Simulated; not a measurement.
# FHf, a composed functional: a self-consistent calculation at fixed positions

Program: an electronic-structure code (development build), plane waves with its own PAW datasets. The cell is a known structure type with other elements put in, at an estimated volume. It was generated, and needn't be a real material.

## Input

Lengths are in Å, energies in eV and positions fractional. Keys for the starting density, mixing and convergence are left out.

```yaml
crystal:
  lattice:
    - [0.0, 2.460486, 2.460486]
    - [2.460486, 0.0, 2.460486]
    - [2.460486, 2.460486, 0.0]
  atoms:
    - { symbol: F, position: [0.0, 0.0, 0.0] }
    - { symbol: Hf, position: [0.5, 0.5, 0.5] }
kpoints:
  mp_grid: { grid: [6, 6, 6], shift: [0.0, 0.0, 0.0] }
magnetization:
  spin_polarized: false
scf:
  occupations: { method: fermi_dirac }
  lower_state_search: "off"
hamiltonian:
  pseudopotentials: { kind: paw }
  xc: { exchange: { pbe: 0.63, slater: 0.37 }, correlation: lyp }
basis:
  ecutwfc: 420
```

## Result

- Free energy: -16388.0827 eV per cell, -8194.0413 eV per atom (its zero depends on the PAW datasets)
- Energy extrapolated to zero smearing: -16388.0598 eV per cell
- Valence electrons: 33
- k-points at the start of the run: 16
- Spin: not polarised

Electrons near each atom are the smooth valence density's integral over a sphere (radii in Å: F 0.96, Hf 1.40). The spheres may overlap, only waves up to 11 Å⁻¹ are summed, and the values aren't ionic charges.

| Atom | Electrons |
|---|---|
| F 1 | 6.72 |
| Hf 2 | 23.84 |

Long-wave Fourier components of the smooth valence density, as its integral over the cell times exp(-iG·r), in electrons:

| h k l | d, Å | Re | Im |
|---|---|---|---|
| 0 0 1 | 2.841 | -11.5 | 0.00 |
| 0 1 0 | 2.841 | -11.5 | 0.00 |
| 1 0 0 | 2.841 | -11.5 | 0.00 |
| 1 1 1 | 2.841 | -11.5 | 0.00 |
| 0 1 1 | 2.461 | 19.6 | 0.00 |
| 1 0 1 | 2.461 | 19.6 | 0.00 |
| 1 1 0 | 2.461 | 19.6 | 0.00 |
| 1 2 1 | 1.740 | 13.5 | 0.00 |
| 2 1 1 | 1.740 | 13.5 | 0.00 |
| 0 1 -1 | 1.740 | 13.5 | 0.00 |
| 1 0 -1 | 1.740 | 13.5 | 0.00 |
| 1 1 2 | 1.740 | 13.5 | 0.00 |
| 1 -1 0 | 1.740 | 13.5 | 0.00 |
| 0 1 2 | 1.484 | -5.01 | 0.00 |

This state isn't known to be the ground state.
